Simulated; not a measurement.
# Nb4GaS8, PBE: a self-consistent calculation at fixed positions

Program: an electronic-structure code (development build), plane waves with its own PAW datasets. The cell is a known structure type with other elements put in, then strained and with its atoms displaced. It was generated, and needn't be a real material.

## Input

Lengths are in Å, energies in eV and positions fractional. Keys for the starting density, mixing and convergence are left out.

```yaml
crystal:
  lattice:
    - [0.222317, 4.855558, 5.194525]
    - [5.063469, 0.006351, 5.410492]
    - [4.831815, 4.83987, 0.238005]
  atoms:
    - { symbol: Nb, position: [0.606856, 0.61307, 0.58703] }
    - { symbol: Nb, position: [0.173167, 0.626715, 0.608221] }
    - { symbol: Nb, position: [0.612775, 0.609495, 0.170326] }
    - { symbol: Nb, position: [0.608295, 0.204363, 0.584518] }
    - { symbol: Ga, position: [0.996725, 0.011624, 0.0061] }
    - { symbol: S, position: [0.362108, 0.382025, 0.374357] }
    - { symbol: S, position: [0.885564, 0.364071, 0.376536] }
    - { symbol: S, position: [0.367103, 0.370677, 0.892937] }
    - { symbol: S, position: [0.365459, 0.884545, 0.373606] }
    - { symbol: S, position: [0.877535, 0.859855, 0.849329] }
    - { symbol: S, position: [0.396247, 0.869886, 0.861585] }
    - { symbol: S, position: [0.866161, 0.855982, 0.42781] }
    - { symbol: S, position: [0.859445, 0.406211, 0.866263] }
kpoints:
  mp_grid: { grid: [3, 3, 3], shift: [0.5, 0.5, 0.5] }
magnetization:
  spin_polarized: false
scf:
  occupations: { method: fermi_dirac }
  lower_state_search: "off"
hamiltonian:
  pseudopotentials: { kind: paw }
  xc: pbe
basis:
  ecutwfc: 420
```

## Result

- Free energy: -29219.8208 eV per cell, -2247.6785 eV per atom (its zero depends on the PAW datasets)
- Energy extrapolated to zero smearing: -29219.7301 eV per cell
- Valence electrons: 113
- k-points at the start of the run: 14
- Spin: not polarised

Electrons near each atom are the smooth valence density's integral over a sphere (radii in Å: Nb 1.40, Ga 1.40, S 1.32). The spheres may overlap, only waves up to 11 Å⁻¹ are summed, and the values aren't ionic charges.

| Atom | Electrons |
|---|---|
| Nb 1 | 11.75 |
| Nb 2 | 11.85 |
| Nb 3 | 11.68 |
| Nb 4 | 11.77 |
| Ga 5 | 12.15 |
| S 6 | 5.62 |
| S 7 | 5.78 |
| S 8 | 5.57 |
| S 9 | 5.74 |
| S 10 | 5.53 |
| S 11 | 5.47 |
| S 12 | 5.53 |
| S 13 | 5.48 |

Long-wave Fourier components of the smooth valence density, as the integral over the cell of the density times exp(-iG·r), in electrons:

| h k l | d, Å | Re | Im |
|---|---|---|---|
| 1 1 1 | 5.881 | -12.0 | -11.3 |
| 0 1 0 | 5.873 | -10.6 | 11.4 |
| 1 0 0 | 5.551 | -8.21 | 10.8 |
| 0 0 1 | 5.528 | -11.4 | 9.39 |
| 1 1 0 | 5.167 | 19.4 | -1.63 |
| 1 0 1 | 4.845 | 17.9 | 0.77 |
| 0 1 1 | 4.822 | 15.3 | -1.13 |
| 1 2 1 | 3.696 | 12.5 | -2.64 |
| 2 1 1 | 3.542 | 12.0 | -1.78 |
| 0 1 -1 | 3.526 | 12.7 | -1.26 |
| 1 -1 0 | 3.421 | 11.3 | -1.63 |
| 1 1 2 | 3.414 | 12.4 | -2.12 |
| 1 0 -1 | 3.376 | 10.8 | -2.10 |
| 2 2 1 | 3.162 | 14.6 | -11.6 |

This state isn't known to be the ground state.
